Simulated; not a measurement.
# CdTlN2, r2SCAN: a self-consistent calculation at fixed positions

Program: an electronic-structure code (development build), plane waves with its own PAW datasets. The cell is a known structure type with other elements put in, at an estimated volume. It was generated, and needn't be a real material.

## Input

Lengths are in Å, energies in eV and positions fractional. Keys for the starting density, mixing and convergence are left out.

```yaml
crystal:
  lattice:
    - [1.630078, 2.823375, 0.0]
    - [-1.630078, 2.823375, 0.0]
    - [0.0, 0.0, 6.09099]
  atoms:
    - { symbol: Cd, position: [0.0, 0.0, 0.0] }
    - { symbol: Tl, position: [0.0, 0.0, 0.5] }
    - { symbol: "N", position: [0.3333, 0.3334, 0.245] }
    - { symbol: "N", position: [0.6667, 0.6666, 0.755] }
kpoints:
  mp_grid: { grid: [6, 6, 3], shift: [0.0, 0.0, 0.0] }
magnetization:
  spin_polarized: false
scf:
  occupations: { method: fermi_dirac }
  lower_state_search: "off"
hamiltonian:
  pseudopotentials: { kind: paw }
  xc: r2scan
basis:
  ecutwfc: 500
```

## Result

- Free energy: -20491.8351 eV per cell, -5122.9588 eV per atom (its zero depends on the PAW datasets)
- Energy extrapolated to zero smearing: -20491.7950 eV per cell
- Valence electrons: 43
- k-points at the start of the run: 34
- Spin: not polarised

Electrons near each atom are the smooth valence density's integral over a sphere (radii in Å: Cd 1.40, Tl 1.40, N 1.02). The spheres may overlap, only waves up to 11 Å⁻¹ are summed, and the values aren't ionic charges.

| Atom | Electrons |
|---|---|
| Cd 1 | 18.75 |
| Tl 2 | 11.30 |
| N 3 | 4.62 |
| N 4 | 4.62 |

Long-wave Fourier components of the smooth valence density, as its integral over the cell times exp(-iG·r), in electrons:

| h k l | d, Å | Re | Im |
|---|---|---|---|
| 0 0 1 | 6.091 | 7.30 | 0.00 |
| 0 0 2 | 3.046 | 13.6 | 0.00 |
| 0 1 0 | 2.823 | 16.1 | 0.00 |
| 1 1 0 | 2.823 | 16.2 | 0.00 |
| 1 0 0 | 2.823 | 16.2 | 0.00 |
| 0 1 1 | 2.562 | 1.10 | 0.00 |
| 0 1 -1 | 2.562 | 11.2 | 0.00 |
| 1 1 1 | 2.562 | 11.2 | 0.00 |
| 1 1 -1 | 2.562 | 1.10 | 0.00 |
| 1 0 1 | 2.562 | 1.10 | 0.00 |
| 1 0 -1 | 2.562 | 11.2 | 0.00 |
| 0 1 2 | 2.071 | 15.8 | 0.00 |
| 0 1 -2 | 2.071 | 16.2 | 0.00 |
| 1 0 2 | 2.071 | 15.8 | 0.00 |

This state isn't known to be the ground state.
